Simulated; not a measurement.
# Mg6Tl2Pb2, a composed functional: a self-consistent calculation at fixed positions

Program: an electronic-structure code (development build), plane waves with its own PAW datasets. The cell is a known structure type with other elements put in, at an estimated volume, with no exact symmetry. It was generated, and needn't be a real material.

## Input

Lengths are in Å, energies in eV and positions fractional. Keys for the starting density, mixing and convergence are left out.

```yaml
crystal:
  lattice:
    - [3.81806935, 0.00451661, 0.00822023]
    - [1.90176691, -6.12526783, 0.00379991]
    - [-0.02107419, -0.00049435, -9.79320712]
  atoms:
    - { symbol: Mg, position: [0.953082, 0.124496, 0.747117] }
    - { symbol: Mg, position: [0.084199, 0.880251, 0.266662] }
    - { symbol: Tl, position: [0.278028, 0.530381, 0.741239] }
    - { symbol: Tl, position: [0.771067, 0.451696, 0.254034] }
    - { symbol: Mg, position: [0.643518, 0.693497, 0.949025] }
    - { symbol: Mg, position: [0.3537, 0.274606, 0.480694] }
    - { symbol: Mg, position: [0.342795, 0.304734, 0.047828] }
    - { symbol: Mg, position: [0.652869, 0.760783, 0.564535] }
    - { symbol: Pb, position: [0.003619, 0.04315, 0.012029] }
    - { symbol: Pb, position: [0.998219, 0.051488, 0.504468] }
kpoints:
  mp_grid: { grid: [5, 3, 2], shift: [0.5, 0.5, 0.5] }
magnetization:
  spin_polarized: false
scf:
  occupations: { method: fermi_dirac }
  lower_state_search: "off"
hamiltonian:
  pseudopotentials: { kind: paw }
  xc:
    exchange: { pbe: { weight: 1.0, kappa: 0.703, mu: 0.2595 } }
    correlation: pbesol
basis:
  ecutwfc: 420
```

## Result

- Free energy: -58583.0487 eV per cell, -5858.3049 eV per atom (its zero depends on the PAW datasets)
- Energy extrapolated to zero smearing: -58582.9739 eV per cell
- Valence electrons: 114
- k-points at the start of the run: 15
- Spin: not polarised

Electrons near each atom are the smooth valence density's integral over a sphere (radii in Å: Mg 1.40, Tl 1.40, Pb 1.40). The spheres may overlap, only waves up to 11 Å⁻¹ are summed, and the values aren't ionic charges.

| Atom | Electrons |
|---|---|
| Mg 1 | 9.12 |
| Mg 2 | 8.98 |
| Tl 3 | 11.44 |
| Tl 4 | 11.38 |
| Mg 5 | 8.89 |
| Mg 6 | 9.44 |
| Mg 7 | 9.21 |
| Mg 8 | 9.02 |
| Pb 9 | 12.44 |
| Pb 10 | 12.72 |

Long-wave Fourier components of the smooth valence density, as its integral over the cell times exp(-iG·r), in electrons:

| h k l | d, Å | Re | Im |
|---|---|---|---|
| 0 0 1 | 9.793 | -2.27 | 2.21 |
| 0 1 0 | 6.128 | 7.29 | -8.30 |
| 0 1 1 | 5.195 | -7.34 | -0.10 |
| 0 1 -1 | 5.194 | -2.08 | 1.15 |
| 0 0 2 | 4.897 | 12.7 | -5.24 |
| 0 1 2 | 3.825 | 15.8 | -7.78 |
| 0 1 -2 | 3.825 | 21.0 | -5.42 |
| 1 0 0 | 3.648 | 13.6 | -1.98 |
| 1 1 0 | 3.643 | 15.4 | -6.52 |
| 1 0 -1 | 3.423 | -3.45 | 3.63 |
| 1 1 -1 | 3.419 | 6.11 | -0.99 |
| 1 0 1 | 3.414 | 2.07 | -3.30 |
| 1 1 1 | 3.410 | -2.05 | -3.65 |
| 0 0 3 | 3.264 | 3.59 | 3.16 |

This state isn't known to be the ground state.
